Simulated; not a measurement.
# Ca2O10RbMg3, a composed functional: a self-consistent calculation at fixed positions

Program: an electronic-structure code (development build), plane waves with its own PAW datasets. The cell is a known structure type with other elements put in, then strained and with its atoms displaced. It was generated, and needn't be a real material.

## Input

Lengths are in Å, energies in eV and positions fractional. Keys for the starting density, mixing and convergence are left out.

```yaml
crystal:
  lattice:
    - [3.844531, 0.002473, 0.00318]
    - [0.002473, 3.852825, 0.001645]
    - [0.012402, 0.006415, 15.021135]
  atoms:
    - { symbol: Ca, position: [0.478141, 0.495891, 0.145507] }
    - { symbol: Ca, position: [0.510914, 0.512601, 0.855053] }
    - { symbol: O, position: [0.967155, 0.968195, 0.413121] }
    - { symbol: O, position: [0.99218, 0.978369, 0.590575] }
    - { symbol: O, position: [0.996259, 0.495082, 0.259572] }
    - { symbol: O, position: [0.508418, 0.974023, 0.266995] }
    - { symbol: O, position: [0.964603, 0.500438, 0.731988] }
    - { symbol: O, position: [0.496775, 0.029883, 0.737852] }
    - { symbol: O, position: [0.027601, 0.491335, 0.002529] }
    - { symbol: O, position: [0.489758, 0.987715, 0.997864] }
    - { symbol: O, position: [0.993545, 0.978654, 0.131169] }
    - { symbol: O, position: [0.993294, 0.01235, 0.872125] }
    - { symbol: Rb, position: [0.516274, 0.48231, 0.492509] }
    - { symbol: Mg, position: [0.02508, 0.01321, 0.002848] }
    - { symbol: Mg, position: [0.010355, 0.988928, 0.284516] }
    - { symbol: Mg, position: [0.01213, 0.005715, 0.706735] }
kpoints:
  mp_grid: { grid: [5, 5, 2], shift: [0.5, 0.0, 0.0] }
magnetization:
  spin_polarized: false
scf:
  occupations: { method: fermi_dirac }
  lower_state_search: "off"
hamiltonian:
  pseudopotentials: { kind: paw }
  xc: { exchange: { b88: 0.3, rpbe: 0.7 }, correlation: lyp }
basis:
  ecutwfc: 420
```

## Result

- Free energy: -18395.1795 eV per cell, -1149.6987 eV per atom (its zero depends on the PAW datasets)
- Energy extrapolated to zero smearing: -18394.7323 eV per cell
- Valence electrons: 119
- k-points at the start of the run: 26
- Spin: not polarised

Electrons near each atom are the smooth valence density's integral over a sphere (radii in Å: Ca 1.40, O 0.95, Rb 1.40, Mg 1.40). The spheres may overlap, only waves up to 11 Å⁻¹ are summed, and the values aren't ionic charges.

| Atom | Electrons |
|---|---|
| Ca 1 | 8.32 |
| Ca 2 | 8.30 |
| O 3 | 5.36 |
| O 4 | 5.41 |
| O 5 | 5.51 |
| O 6 | 5.50 |
| O 7 | 5.48 |
| O 8 | 5.49 |
| O 9 | 5.53 |
| O 10 | 5.54 |
| O 11 | 5.50 |
| O 12 | 5.47 |
| Rb 13 | 7.46 |
| Mg 14 | 10.94 |
| Mg 15 | 10.28 |
| Mg 16 | 10.54 |

Long-wave Fourier components of the smooth valence density, as its integral over the cell times exp(-iG·r), in electrons:

| h k l | d, Å | Re | Im |
|---|---|---|---|
| 0 0 1 | 15.021 | 16.1 | -0.73 |
| 0 0 2 | 7.511 | -10.5 | -0.89 |
| 0 0 3 | 5.007 | 8.81 | -0.07 |
| 0 1 0 | 3.853 | 24.7 | 1.21 |
| 1 0 0 | 3.845 | 24.8 | -0.34 |
| 0 0 4 | 3.755 | 22.9 | 2.54 |
| 0 1 1 | 3.733 | 2.49 | -0.71 |
| 0 1 -1 | 3.731 | -2.94 | -1.31 |
| 1 0 1 | 3.726 | -1.43 | -4.19 |
| 1 0 -1 | 3.723 | 1.03 | -3.65 |
| 0 1 2 | 3.429 | -4.15 | -0.95 |
| 0 1 -2 | 3.427 | -3.17 | 0.08 |
| 1 0 2 | 3.425 | -5.79 | -4.30 |
| 1 0 -2 | 3.420 | -1.88 | 1.17 |

This state isn't known to be the ground state.
